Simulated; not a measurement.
# Ta2Ba4, a composed functional: a self-consistent calculation at fixed positions

Program: an electronic-structure code (development build), plane waves with its own PAW datasets. The cell is a known structure type with other elements put in, at an estimated volume. It was generated, and needn't be a real material.

## Input

Lengths are in Å, energies in eV and positions fractional. Keys for the starting density, mixing and convergence are left out.

```yaml
crystal:
  lattice:
    - [0.0, 4.600512, 4.600512]
    - [4.600512, 0.0, 4.600512]
    - [4.600512, 4.600512, 0.0]
  atoms:
    - { symbol: Ta, position: [0.0, 0.0, 0.0] }
    - { symbol: Ta, position: [0.25, 0.25, 0.25] }
    - { symbol: Ba, position: [0.625, 0.625, 0.625] }
    - { symbol: Ba, position: [0.125, 0.625, 0.625] }
    - { symbol: Ba, position: [0.625, 0.625, 0.125] }
    - { symbol: Ba, position: [0.625, 0.125, 0.625] }
kpoints:
  mp_grid: { grid: [4, 4, 4], shift: [0.0, 0.0, 0.0] }
magnetization:
  spin_polarized: false
scf:
  occupations: { method: cold, width: 0.2993 }
  lower_state_search: "off"
hamiltonian:
  pseudopotentials: { kind: paw }
  xc: { exchange: pbe, correlation: pbe }
basis:
  ecutwfc: 420
```

## Result

- Free energy: -43651.9842 eV per cell, -7275.3307 eV per atom (its zero depends on the PAW datasets)
- Energy extrapolated to zero smearing: -43651.9691 eV per cell
- Valence electrons: 66
- k-points at the start of the run: 8
- Spin: not polarised

Electrons near each atom are the smooth valence density's integral over a sphere (radii in Å: Ta 1.40, Ba 1.40). The spheres may overlap, only waves up to 11 Å⁻¹ are summed, and the values aren't ionic charges.

| Atom | Electrons |
|---|---|
| Ta 1 | 10.71 |
| Ta 2 | 10.71 |
| Ba 3 | 7.59 |
| Ba 4 | 7.59 |
| Ba 5 | 7.59 |
| Ba 6 | 7.59 |

Long-wave Fourier components of the smooth valence density, as its integral over the cell times exp(-iG·r), in electrons:

| h k l | d, Å | Re | Im |
|---|---|---|---|
| 0 0 1 | 5.312 | 0.57 | -0.57 |
| 0 1 0 | 5.312 | 0.57 | -0.57 |
| 1 0 0 | 5.312 | 0.57 | -0.57 |
| 1 1 1 | 5.312 | 0.57 | 0.57 |
| 0 1 -1 | 3.253 | 14.1 | 0.00 |
| 1 0 -1 | 3.253 | 14.1 | 0.00 |
| 1 1 2 | 3.253 | 14.1 | 0.00 |
| 1 2 1 | 3.253 | 14.1 | 0.00 |
| 1 -1 0 | 3.253 | 14.1 | 0.00 |
| 2 1 1 | 3.253 | 14.1 | 0.00 |
| 0 1 2 | 2.774 | 9.77 | 9.77 |
| 0 2 1 | 2.774 | 9.77 | 9.77 |
| 1 0 2 | 2.774 | 9.77 | 9.77 |
| 1 1 -1 | 2.774 | 9.77 | -9.77 |

This state isn't known to be the ground state.
